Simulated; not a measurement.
# V4Si4, BLYP with spin-orbit coupling: a self-consistent calculation at fixed positions

Program: an electronic-structure code (development build), plane waves with its own PAW datasets. The cell is a known structure type with other elements put in, at an estimated volume. It was generated, and needn't be a real material.

## Input

Lengths are in Å, energies in eV and positions fractional. Keys for the starting density, mixing and convergence are left out.

```yaml
crystal:
  lattice:
    - [4.566487, 0.0, 0.0]
    - [0.0, 4.546581, 0.0]
    - [2.158392, 0.0, 4.954867]
  atoms:
    - { symbol: V, position: [0.2, 0.8501, 0.1006], spin: 2, spin_axis: [0.39936, 0.0, 0.91679] }
    - { symbol: V, position: [0.3, 0.3501, 0.3994], spin: 2, spin_axis: [0.39936, 0.0, 0.91679] }
    - { symbol: V, position: [0.8, 0.1499, 0.8994], spin: 2, spin_axis: [0.39936, 0.0, 0.91679] }
    - { symbol: V, position: [0.7, 0.6499, 0.6006], spin: 2, spin_axis: [0.39936, 0.0, 0.91679] }
    - { symbol: Si, position: [0.197, 0.862, 0.606] }
    - { symbol: Si, position: [0.303, 0.362, 0.894] }
    - { symbol: Si, position: [0.803, 0.138, 0.394] }
    - { symbol: Si, position: [0.697, 0.638, 0.106] }
kpoints:
  mp_grid: { grid: [4, 4, 4], shift: [0.5, 0.0, 0.0] }
magnetization:
  noncollinear: true
  spin_orbit: true
scf:
  occupations: { method: cold, width: 0.0465 }
hamiltonian:
  pseudopotentials: { kind: paw_fr }
  xc: blyp
basis:
  ecutwfc: 420
```

## Result

- Free energy: -14233.1305 eV per cell, -1779.1413 eV per atom (its zero depends on the PAW datasets)
- Energy extrapolated to zero smearing: -14233.1307 eV per cell
- Valence electrons: 68
- k-points at the start of the run: 24
- Spin: spinor wavefunctions, with every site's spin moment under 0.01 μB

Electrons near each atom are the smooth valence density's integral over a sphere (radii in Å: V 1.40, Si 1.40). The spheres may overlap, only waves up to 11 Å⁻¹ are summed, and the values aren't ionic charges.

| Atom | Electrons |
|---|---|
| V 1 | 12.69 |
| V 2 | 12.69 |
| V 3 | 12.69 |
| V 4 | 12.69 |
| Si 5 | 3.89 |
| Si 6 | 3.89 |
| Si 7 | 3.89 |
| Si 8 | 3.89 |

Long-wave Fourier components of the smooth valence density, as its integral over the cell times exp(-iG·r), in electrons:

| h k l | d, Å | Re | Im |
|---|---|---|---|
| 1 0 1 | 4.107 | -9.95 | 0.00 |
| 0 1 1 | 3.350 | 14.3 | 0.00 |
| 0 1 -1 | 3.350 | 14.3 | 0.00 |
| 1 1 0 | 3.080 | 7.31 | 0.00 |
| 1 -1 0 | 3.080 | 7.31 | 0.00 |
| 1 1 1 | 3.048 | 22.8 | 0.00 |
| 1 -1 1 | 3.048 | -22.8 | 0.00 |
| 1 0 -1 | 2.709 | 22.3 | 0.00 |
| 0 0 2 | 2.477 | 9.19 | 0.00 |
| 1 1 -1 | 2.327 | 12.0 | 0.00 |
| 1 -1 -1 | 2.327 | -12.0 | 0.00 |
| 1 1 2 | 2.286 | -13.6 | 0.00 |
| 1 -1 2 | 2.286 | -13.6 | 0.00 |
| 0 2 0 | 2.273 | -8.15 | 0.00 |

This state isn't known to be the ground state.
